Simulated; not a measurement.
# NiF6Ba, B3LYP: a self-consistent calculation at fixed positions

Program: an electronic-structure code (development build), plane waves with its own PAW datasets. The cell is a known structure type with other elements put in, then strained and with its atoms displaced. It was generated, and needn't be a real material.

## Input

Lengths are in Å, energies in eV and positions fractional. Keys for the starting density, mixing and convergence are left out.

```yaml
crystal:
  lattice:
    - [4.998405, -0.088209, -0.041487]
    - [-0.712253, 4.877415, 0.093055]
    - [-0.652974, -0.597118, 4.890515]
  atoms:
    - { symbol: Ni, position: [0.996763, 0.000385, 0.000636] }
    - { symbol: F, position: [0.710542, 0.792134, 0.106283] }
    - { symbol: F, position: [0.092331, 0.7175, 0.792566] }
    - { symbol: F, position: [0.780554, 0.102518, 0.710212] }
    - { symbol: F, position: [0.274303, 0.218008, 0.889701] }
    - { symbol: F, position: [0.90171, 0.282211, 0.20897] }
    - { symbol: F, position: [0.210803, 0.903071, 0.27728] }
    - { symbol: Ba, position: [0.502267, 0.507666, 0.499762] }
kpoints:
  mp_grid: { grid: [2, 2, 2], shift: [0, 0, 0] }
magnetization:
  spin_polarized: false
scf:
  occupations: { method: gaussian, width: 0.0478 }
hamiltonian:
  pseudopotentials: { kind: paw }
  xc: b3lyp
basis:
  ecutwfc: 420
```

## Result

The hybrid ran on the mesh above. Its free energy and density were then corrected to a 4×4×4 mesh, by adding the change that a BLYP run showed between the two meshes.

- Free energy: -16679.9147 eV per cell, -2084.9893 eV per atom (its zero depends on the PAW datasets)
- Valence electrons: 70
- k-points at the start of the run: 8
- Spin: not polarised

Electrons near each atom are the smooth valence density's integral over a sphere (radii in Å: Ni 1.38, F 0.96, Ba 1.40). The spheres may overlap, only waves up to 11 Å⁻¹ are summed, and the values aren't ionic charges.

| Atom | Electrons |
|---|---|
| Ni 1 | 19.35 |
| F 2 | 6.72 |
| F 3 | 6.69 |
| F 4 | 6.70 |
| F 5 | 6.72 |
| F 6 | 6.69 |
| F 7 | 6.72 |
| Ba 8 | 7.24 |

Long-wave Fourier components of the smooth valence density, as its integral over the cell times exp(-iG·r), in electrons:

| h k l | d, Å | Re | Im |
|---|---|---|---|
| 0 0 1 | 4.895 | 20.1 | -0.05 |
| 1 0 0 | 4.875 | 20.3 | 0.57 |
| 0 1 0 | 4.838 | 20.2 | -0.03 |
| 1 -1 0 | 3.782 | 16.6 | 1.00 |
| 1 0 -1 | 3.753 | 16.8 | -0.28 |
| 0 1 -1 | 3.639 | 15.4 | 0.58 |
| 0 1 1 | 3.272 | 19.8 | -0.29 |
| 1 0 1 | 3.217 | 19.9 | -0.15 |
| 1 1 0 | 3.167 | 18.7 | 0.00 |
| 1 -1 -1 | 3.046 | 15.8 | 0.41 |
| 1 -1 1 | 2.942 | 16.6 | 0.40 |
| 1 1 -1 | 2.891 | 17.0 | 0.56 |
| 1 1 1 | 2.475 | -13.2 | -0.40 |
| 0 0 2 | 2.447 | -1.00 | -0.66 |

This state isn't known to be the ground state.
